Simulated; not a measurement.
# Zn3Ge2S8K2, r2SCAN: a self-consistent calculation at fixed positions

Program: an electronic-structure code (development build), plane waves with its own PAW datasets. The cell is a known structure type with other elements put in, at an estimated volume, with no exact symmetry. It was generated, and needn't be a real material.

## Input

Lengths are in Å, energies in eV and positions fractional. Keys for the starting density, mixing and convergence are left out.

```yaml
crystal:
  lattice:
    - [4.36343977, 3.96063662, -0.02685646]
    - [4.43703189, -4.04509111, -0.05304335]
    - [0.79678348, -0.03704528, -9.00184538]
  atoms:
    - { symbol: Zn, position: [0.648707, 0.340699, 0.481521] }
    - { symbol: Zn, position: [0.135265, 0.834353, 0.503693] }
    - { symbol: Zn, position: [0.494564, 0.511944, 0.011963] }
    - { symbol: Ge, position: [0.100926, 0.413358, 0.280992] }
    - { symbol: Ge, position: [0.576656, 0.912788, 0.718903] }
    - { symbol: S, position: [0.212364, 0.265902, 0.450122] }
    - { symbol: S, position: [0.726744, 0.773077, 0.556999] }
    - { symbol: S, position: [0.236761, 0.27857, 0.077729] }
    - { symbol: S, position: [0.726464, 0.763259, 0.925571] }
    - { symbol: S, position: [0.766965, 0.371998, 0.277656] }
    - { symbol: S, position: [0.624694, 0.221574, 0.740395] }
    - { symbol: S, position: [0.096778, 0.754344, 0.248419] }
    - { symbol: S, position: [0.241055, 0.88078, 0.74687] }
    - { symbol: K, position: [0.611672, 0.928191, 0.209352] }
    - { symbol: K, position: [0.057276, 0.338675, 0.777084] }
kpoints:
  mp_grid: { grid: [3, 3, 2], shift: [0.5, 0.5, 0.0] }
magnetization:
  spin_polarized: false
scf:
  occupations: { method: methfessel_paxton, width: 0.035 }
  lower_state_search: "off"
hamiltonian:
  pseudopotentials: { kind: paw }
  xc: r2scan
basis:
  ecutwfc: 500
```

## Result

- Free energy: -28919.7956 eV per cell, -1927.9864 eV per atom (its zero depends on the PAW datasets)
- Energy extrapolated to zero smearing: -28919.7956 eV per cell
- Valence electrons: 130
- k-points at the start of the run: 10
- Spin: not polarised

Electrons near each atom are the smooth valence density's integral over a sphere (radii in Å: Zn 1.40, Ge 1.40, S 1.32, K 1.40). The spheres may overlap, only waves up to 11 Å⁻¹ are summed, and the values aren't ionic charges.

| Atom | Electrons |
|---|---|
| Zn 1 | 11.61 |
| Zn 2 | 11.11 |
| Zn 3 | 11.33 |
| Ge 4 | 14.64 |
| Ge 5 | 14.69 |
| S 6 | 5.87 |
| S 7 | 5.81 |
| S 8 | 5.55 |
| S 9 | 5.50 |
| S 10 | 5.96 |
| S 11 | 5.76 |
| S 12 | 5.56 |
| S 13 | 5.63 |
| K 14 | 7.89 |
| K 15 | 7.91 |

Long-wave Fourier components of the smooth valence density, as its integral over the cell times exp(-iG·r), in electrons:

| h k l | d, Å | Re | Im |
|---|---|---|---|
| 0 0 1 | 8.994 | -14.8 | -1.52 |
| 0 1 0 | 5.963 | -7.24 | -2.00 |
| 1 0 0 | 5.856 | -8.13 | 1.44 |
| 0 1 1 | 5.140 | -18.0 | 21.1 |
| 1 0 1 | 5.049 | -19.8 | -15.4 |
| 0 1 -1 | 4.815 | -0.26 | -18.0 |
| 1 0 -1 | 4.778 | -3.21 | 13.5 |
| 0 0 2 | 4.497 | -9.11 | -0.40 |
| 1 1 0 | 4.379 | -11.1 | 0.28 |
| 1 1 1 | 4.097 | -0.82 | -2.62 |
| 1 -1 0 | 4.002 | -6.58 | 8.02 |
| 1 1 -1 | 3.795 | -14.1 | -1.59 |
| 0 1 2 | 3.719 | -3.39 | -8.04 |
| 1 0 2 | 3.675 | -7.43 | 11.0 |

This state isn't known to be the ground state.
